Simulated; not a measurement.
# Cd4Pd4Eu4, r2SCAN: a self-consistent calculation at fixed positions

Program: an electronic-structure code (development build), plane waves with its own PAW datasets. The cell is strained, with displaced atoms. It was generated, and needn't be a real material.

## Input

Lengths are in Å, energies in eV and positions fractional. Keys for the starting density, mixing and convergence are left out.

```yaml
crystal:
  lattice:
    - [7.326864, -0.055254, 0.073065]
    - [-0.032579, 4.426687, -0.022247]
    - [0.084604, -0.04369, 8.753125]
  atoms:
    - { symbol: Cd, position: [0.140377, 0.279084, 0.078462] }
    - { symbol: Cd, position: [0.383121, 0.715927, 0.57057] }
    - { symbol: Cd, position: [0.624256, 0.26567, 0.41874] }
    - { symbol: Cd, position: [0.865141, 0.755179, 0.950187] }
    - { symbol: Pd, position: [0.259056, 0.296633, 0.3879] }
    - { symbol: Pd, position: [0.219525, 0.784503, 0.858824] }
    - { symbol: Pd, position: [0.744629, 0.287945, 0.145542] }
    - { symbol: Pd, position: [0.743776, 0.75362, 0.582133] }
    - { symbol: Eu, position: [0.04297, 0.195016, 0.654365] }
    - { symbol: Eu, position: [0.501608, 0.71026, 0.161583] }
    - { symbol: Eu, position: [0.551564, 0.247838, 0.791384] }
    - { symbol: Eu, position: [0.985626, 0.726375, 0.310165] }
kpoints:
  mp_grid: { grid: [3, 4, 2], shift: [0.0, 0.0, 0.0] }
magnetization:
  spin_polarized: false
scf:
  occupations: { method: gaussian, width: 0.2213 }
  lower_state_search: standard
hamiltonian:
  pseudopotentials: { kind: paw }
  xc: r2scan
basis:
  ecutwfc: 500
```

## Result

- Free energy: -96113.1699 eV per cell, -8009.4308 eV per atom (its zero depends on the PAW datasets)
- Energy extrapolated to zero smearing: -96112.9382 eV per cell
- Valence electrons: 220
- k-points at the start of the run: 14
- Spin: not polarised

Electrons near each atom are the smooth valence density's integral over a sphere (radii in Å: Cd 1.40, Pd 1.40, Eu 1.40). The spheres may overlap, only waves up to 11 Å⁻¹ are summed, and the values aren't ionic charges.

| Atom | Electrons |
|---|---|
| Cd 1 | 18.78 |
| Cd 2 | 18.93 |
| Cd 3 | 18.97 |
| Cd 4 | 18.81 |
| Pd 5 | 17.40 |
| Pd 6 | 17.28 |
| Pd 7 | 17.46 |
| Pd 8 | 17.36 |
| Eu 9 | 14.71 |
| Eu 10 | 14.76 |
| Eu 11 | 14.66 |
| Eu 12 | 14.74 |

Long-wave Fourier components of the smooth valence density, as its integral over the cell times exp(-iG·r), in electrons:

| h k l | d, Å | Re | Im |
|---|---|---|---|
| 0 0 1 | 8.752 | -7.94 | -7.00 |
| 1 0 0 | 7.325 | -1.66 | 2.80 |
| 1 0 1 | 5.672 | 30.4 | 0.47 |
| 1 0 -1 | 5.564 | 15.8 | 2.32 |
| 0 1 0 | 4.426 | -12.3 | 0.96 |
| 0 0 2 | 4.376 | 14.3 | -8.82 |
| 0 1 -1 | 3.965 | 24.2 | -11.7 |
| 0 1 1 | 3.934 | -20.3 | 20.6 |
| 1 -1 0 | 3.813 | 10.8 | -3.54 |
| 1 0 2 | 3.789 | 14.5 | 5.58 |
| 1 1 0 | 3.764 | 4.51 | 4.76 |
| 1 0 -2 | 3.725 | -10.0 | 0.65 |
| 2 0 0 | 3.663 | -15.0 | -16.2 |
| 1 -1 1 | 3.520 | -3.54 | -8.02 |

This state isn't known to be the ground state.
